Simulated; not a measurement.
# Ge4Ni2Tb2, a composed functional: a self-consistent calculation at fixed positions

Program: an electronic-structure code (development build), plane waves with its own PAW datasets. The cell is a slab in vacuum. It was generated, and needn't be a real material.

## Input

Lengths are in Å, energies in eV and positions fractional. Keys for the starting density, mixing and convergence are left out.

```yaml
crystal:
  lattice:
    - [4.13066, 0.0, 0.0]
    - [1.738091, 8.729567, 0.0]
    - [0.0, 0.0, 13.01258]
  atoms:
    - { symbol: Ge, position: [0.47224, 0.132106, 0.230967] }
    - { symbol: Ge, position: [0.536326, 0.900531, 0.06504] }
    - { symbol: Ge, position: [0.796261, 0.527557, 0.208082] }
    - { symbol: Ge, position: [0.232163, 0.485868, 0.067717] }
    - { symbol: Ni, position: [0.321151, 0.371388, 0.223646], spin: 2.0 }
    - { symbol: Ni, position: [0.709865, 0.639866, 0.076278], spin: 2.0 }
    - { symbol: Tb, position: [0.104038, 0.793851, 0.216949], spin: 6.0 }
    - { symbol: Tb, position: [0.866423, 0.212604, 0.086085], spin: 6.0 }
kpoints:
  mp_grid: { grid: [5, 2, 1], shift: [0.5, 0.5, 0.0] }
magnetization:
  spin_polarized: true
scf:
  occupations: { method: fermi_dirac }
hamiltonian:
  pseudopotentials: { kind: paw }
  xc: { exchange: { b88: 0.2, rpw86: 0.8 }, correlation: pbe }
basis:
  ecutwfc: 420
```

## Result

- Free energy: -49016.2469 eV per cell, -6127.0309 eV per atom (its zero depends on the PAW datasets)
- Energy extrapolated to zero smearing: -49016.0160 eV per cell
- Valence electrons: 130
- k-points at the start of the run: 5
- Spin: collinear
- Total spin moment of the cell: about 11.7 μB

Electrons near each atom are the smooth valence density's integral over a sphere (radii in Å: Ge 1.40, Ni 1.38, Tb 1.40). The spheres may overlap, only waves up to 11 Å⁻¹ are summed, and the values aren't ionic charges. The spin moments are the program's own, from other spheres that don't overlap.

| Atom | Electrons | Spin moment, μB |
|---|---|---|
| Ge 1 | 13.07 | 0.00 |
| Ge 2 | 12.84 | -0.01 |
| Ge 3 | 13.52 | 0.00 |
| Ge 4 | 13.11 | 0.00 |
| Ni 5 | 17.96 | 0.02 |
| Ni 6 | 18.13 | 0.01 |
| Tb 7 | 16.71 | 5.70 |
| Tb 8 | 16.78 | 5.71 |

Long-wave Fourier components of the smooth valence density, as the integral over the cell of the density times exp(-iG·r), in electrons:

| h k l | d, Å | Re | Im |
|---|---|---|---|
| 0 0 1 | 13.013 | 68.3 | -90.8 |
| 0 1 0 | 8.730 | -20.8 | -0.33 |
| 0 1 1 | 7.249 | -15.2 | 19.3 |
| 0 1 -1 | 7.249 | -8.02 | -10.5 |
| 0 0 2 | 6.506 | -20.0 | -69.1 |
| 0 1 2 | 5.217 | 6.11 | 21.8 |
| 0 1 -2 | 5.217 | 1.13 | -4.39 |
| 0 2 0 | 4.365 | -3.92 | -1.18 |
| 0 0 3 | 4.338 | -19.9 | -7.50 |
| 0 2 1 | 4.138 | 2.27 | -0.31 |
| 0 2 -1 | 4.138 | -2.04 | -10.3 |
| 1 0 0 | 4.051 | -7.61 | 3.13 |
| 1 1 0 | 3.984 | -17.5 | 7.05 |
| 0 1 3 | 3.884 | 14.7 | 4.70 |

This state isn't known to be the ground state. An open f shell has many self-consistent states, and a run often ends in a higher one.
